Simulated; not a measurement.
# TmSi2Ru2, PBE: a self-consistent calculation at fixed positions

Program: an electronic-structure code (development build), plane waves with its own PAW datasets. The cell is strained, with displaced atoms. It was generated, and needn't be a real material.

## Input

Lengths are in Å, energies in eV and positions fractional. Keys for the starting density, mixing and convergence are left out.

```yaml
crystal:
  lattice:
    - [-0.141549, 4.268176, -0.029964]
    - [4.11795, -0.141549, -0.077974]
    - [2.077316, 2.097558, -4.871608]
  atoms:
    - { symbol: Tm, position: [0.005402, 0.990617, 0.003577] }
    - { symbol: Si, position: [0.369221, 0.372031, 0.252562] }
    - { symbol: Si, position: [0.616638, 0.608098, 0.760623] }
    - { symbol: Ru, position: [0.751693, 0.244837, 0.498722] }
    - { symbol: Ru, position: [0.254066, 0.745828, 0.517999] }
kpoints:
  mp_grid: { grid: [5, 5, 4], shift: [0.5, 0.5, 0.0] }
magnetization:
  spin_polarized: false
scf:
  occupations: { method: fermi_dirac }
  lower_state_search: "off"
hamiltonian:
  pseudopotentials: { kind: paw }
  xc: pbe
basis:
  ecutwfc: 420
```

## Result

- Free energy: -25944.0754 eV per cell, -5188.8151 eV per atom (its zero depends on the PAW datasets)
- Energy extrapolated to zero smearing: -25943.8382 eV per cell
- Valence electrons: 63
- k-points at the start of the run: 51
- Spin: not polarised

Electrons near each atom are the smooth valence density's integral over a sphere (radii in Å: Tm 1.40, Si 1.40, Ru 1.40). The spheres may overlap, only waves up to 11 Å⁻¹ are summed, and the values aren't ionic charges.

| Atom | Electrons |
|---|---|
| Tm 1 | 20.84 |
| Si 2 | 3.88 |
| Si 3 | 3.90 |
| Ru 4 | 15.37 |
| Ru 5 | 15.37 |

Long-wave Fourier components of the smooth valence density, as the integral over the cell of the density times exp(-iG·r), in electrons:

| h k l | d, Å | Re | Im |
|---|---|---|---|
| 0 0 1 | 4.815 | -6.58 | 0.93 |
| 1 0 1 | 3.919 | 16.8 | -1.14 |
| 1 0 0 | 3.873 | 15.0 | -0.73 |
| 0 1 1 | 3.832 | 13.7 | 0.63 |
| 0 1 0 | 3.728 | 15.0 | 0.88 |
| 1 -1 0 | 3.063 | -1.52 | -0.58 |
| 1 1 1 | 2.862 | -1.22 | 0.95 |
| 1 -1 -1 | 2.604 | 31.0 | -0.94 |
| 1 0 2 | 2.584 | 13.1 | -0.90 |
| 0 1 2 | 2.578 | 17.2 | 0.03 |
| 1 -1 1 | 2.565 | 30.5 | -3.28 |
| 1 0 -1 | 2.544 | 14.1 | -0.11 |
| 1 1 2 | 2.502 | 29.7 | -1.77 |
| 0 1 -1 | 2.484 | 15.5 | 1.28 |

This state isn't known to be the ground state. Spin polarisation was switched off, and a magnetic state may lie much lower.
